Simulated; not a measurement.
# TmSbBa2O6, PBEsol +U: a self-consistent calculation at fixed positions

Program: an electronic-structure code (development build), plane waves with its own PAW datasets. The cell is a known structure type with other elements put in, at an estimated volume. It was generated, and needn't be a real material.

## Input

Lengths are in Å, energies in eV and positions fractional. Keys for the starting density, mixing and convergence are left out.

```yaml
crystal:
  lattice:
    - [0.0, 4.21899408, 4.21899408]
    - [4.21899408, 0.0, 4.21899408]
    - [4.21899408, 4.21899408, 0.0]
  atoms:
    - { symbol: Tm, position: [0.0, 0.0, 0.0], spin: 2.0 }
    - { symbol: Sb, position: [0.5, 0.5, 0.5] }
    - { symbol: Ba, position: [0.25, 0.25, 0.25] }
    - { symbol: Ba, position: [0.75, 0.75, 0.75] }
    - { symbol: O, position: [0.73465309, 0.26534691, 0.26534691] }
    - { symbol: O, position: [0.26534691, 0.73465309, 0.73465309] }
    - { symbol: O, position: [0.26534691, 0.73465309, 0.26534691] }
    - { symbol: O, position: [0.73465309, 0.26534691, 0.73465309] }
    - { symbol: O, position: [0.26534691, 0.26534691, 0.73465309] }
    - { symbol: O, position: [0.73465309, 0.73465309, 0.26534691] }
kpoints:
  mp_grid: { grid: [4, 4, 4], shift: [0.0, 0.0, 0.0] }
magnetization:
  spin_polarized: true
scf:
  occupations: { method: fermi_dirac }
hamiltonian:
  pseudopotentials: { kind: paw }
  xc: pbesol
  hubbard:
    projectors: all-electron-ortho-atomic
    sites: [{ species: Tm, l: f, u_eff: 6.63 }]
basis:
  ecutwfc: 420
```

## Result

- Free energy: -34304.6326 eV per cell, -3430.4633 eV per atom (its zero depends on the PAW datasets)
- Energy extrapolated to zero smearing: -34304.6326 eV per cell
- Valence electrons: 94
- k-points at the start of the run: 36 (the crystal's symmetry wasn't imposed)
- Spin: collinear
- Total spin moment of the cell: about 2.0 μB

Electrons near each atom are the smooth valence density's integral over a sphere (radii in Å: Tm 1.40, Sb 1.40, Ba 1.40, O 0.95). The spheres may overlap, only waves up to 11 Å⁻¹ are summed, and the values aren't ionic charges. The spin moments are the program's own, from other spheres that don't overlap.

| Atom | Electrons | Spin moment, μB |
|---|---|---|
| Tm 1 | 20.97 | 1.96 |
| Sb 2 | 14.11 | 0.00 |
| Ba 3 | 7.37 | 0.00 |
| Ba 4 | 7.37 | 0.00 |
| O 5 | 5.70 | 0.00 |
| O 6 | 5.70 | 0.00 |
| O 7 | 5.70 | 0.00 |
| O 8 | 5.70 | 0.00 |
| O 9 | 5.70 | 0.00 |
| O 10 | 5.70 | 0.00 |

Eigenvalues of the Hubbard occupation matrices (spin up; spin down):

- Tm 1 4f: 1.00 1.00 1.00 1.00 1.00 1.00 1.00; 0.02 0.02 1.00 1.00 1.00 1.00 1.00

Long-wave Fourier components of the smooth valence density, as its integral over the cell times exp(-iG·r), in electrons:

| h k l | d, Å | Re | Im |
|---|---|---|---|
| 0 0 1 | 4.872 | 4.40 | 0.00 |
| 0 1 0 | 4.872 | 4.40 | 0.00 |
| 1 0 0 | 4.872 | 4.40 | 0.00 |
| 1 1 1 | 4.872 | 4.40 | 0.00 |
| 0 1 1 | 4.219 | 28.9 | 0.00 |
| 1 0 1 | 4.219 | 28.9 | 0.00 |
| 1 1 0 | 4.219 | 28.9 | 0.00 |
| 0 1 -1 | 2.983 | 22.2 | 0.00 |
| 1 0 -1 | 2.983 | 22.2 | 0.00 |
| 1 1 2 | 2.983 | 22.2 | 0.00 |
| 1 2 1 | 2.983 | 22.2 | 0.00 |
| 1 -1 0 | 2.983 | 22.2 | 0.00 |
| 2 1 1 | 2.983 | 22.2 | 0.00 |
| 0 1 2 | 2.544 | 7.18 | 0.00 |

This state isn't known to be the ground state. An open f shell has many self-consistent states, and a run often ends in a higher one.
